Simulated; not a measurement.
# Br8Tl2PdHg2, r2SCAN: a self-consistent calculation at fixed positions

Program: an electronic-structure code (development build), plane waves with its own PAW datasets. The cell is a known structure type with other elements put in, at an estimated volume. It was generated, and needn't be a real material.

## Input

Lengths are in Å, energies in eV and positions fractional. Keys for the starting density, mixing and convergence are left out.

```yaml
crystal:
  lattice:
    - [5.987939, 3.547002, 0.0]
    - [5.987939, -3.547002, 0.0]
    - [3.401906, 0.0, -9.703456]
  atoms:
    - { symbol: Br, position: [0.9177, 0.9177, 0.695] }
    - { symbol: Br, position: [0.0823, 0.0823, 0.305] }
    - { symbol: Tl, position: [0.3982, 0.3982, 0.8356] }
    - { symbol: Tl, position: [0.6018, 0.6018, 0.1644] }
    - { symbol: Pd, position: [0.0, 0.0, 0.0] }
    - { symbol: Br, position: [0.3494, 0.3494, 0.494] }
    - { symbol: Br, position: [0.6506, 0.6506, 0.506] }
    - { symbol: Hg, position: [0.134, 0.134, 0.5993] }
    - { symbol: Hg, position: [0.866, 0.866, 0.4007] }
    - { symbol: Br, position: [0.8965, 0.3759, 0.8711] }
    - { symbol: Br, position: [0.6241, 0.1035, 0.1289] }
    - { symbol: Br, position: [0.1035, 0.6241, 0.1289] }
    - { symbol: Br, position: [0.3759, 0.8965, 0.8711] }
kpoints:
  mp_grid: { grid: [3, 3, 2], shift: [0.5, 0.5, 0.5] }
magnetization:
  spin_polarized: false
scf:
  occupations: { method: fermi_dirac }
  lower_state_search: "off"
hamiltonian:
  pseudopotentials: { kind: paw }
  xc: r2scan
basis:
  ecutwfc: 500
```

## Result

- Free energy: -79910.2806 eV per cell, -6146.9447 eV per atom (its zero depends on the PAW datasets)
- Energy extrapolated to zero smearing: -79910.2804 eV per cell
- Valence electrons: 140
- k-points at the start of the run: 6
- Spin: not polarised

Electrons near each atom are the smooth valence density's integral over a sphere (radii in Å: Br 1.40, Tl 1.40, Pd 1.40, Hg 1.40). The spheres may overlap, only waves up to 11 Å⁻¹ are summed, and the values aren't ionic charges.

| Atom | Electrons |
|---|---|
| Br 1 | 6.09 |
| Br 2 | 6.09 |
| Tl 3 | 11.09 |
| Tl 4 | 11.09 |
| Pd 5 | 17.38 |
| Br 6 | 6.10 |
| Br 7 | 6.10 |
| Hg 8 | 18.53 |
| Hg 9 | 18.53 |
| Br 10 | 6.12 |
| Br 11 | 6.12 |
| Br 12 | 6.12 |
| Br 13 | 6.12 |

Long-wave Fourier components of the smooth valence density, as its integral over the cell times exp(-iG·r), in electrons:

| h k l | d, Å | Re | Im |
|---|---|---|---|
| 0 0 1 | 9.704 | -0.66 | 0.00 |
| 0 1 0 | 6.008 | 26.1 | 0.00 |
| 1 0 0 | 6.008 | 26.1 | 0.00 |
| 1 1 1 | 5.786 | 31.5 | 0.00 |
| 1 1 0 | 5.651 | 16.9 | 0.00 |
| 0 1 1 | 5.565 | 13.4 | 0.00 |
| 1 0 1 | 5.565 | 13.4 | 0.00 |
| 0 0 2 | 4.852 | 17.3 | 0.00 |
| 0 1 -1 | 4.748 | -27.1 | 0.00 |
| 1 0 -1 | 4.748 | -27.1 | 0.00 |
| 1 1 2 | 4.487 | -18.2 | 0.00 |
| 1 1 -1 | 4.303 | 10.5 | 0.00 |
| 0 1 2 | 4.148 | 8.38 | 0.00 |
| 1 0 2 | 4.148 | 8.38 | 0.00 |

This state isn't known to be the ground state.
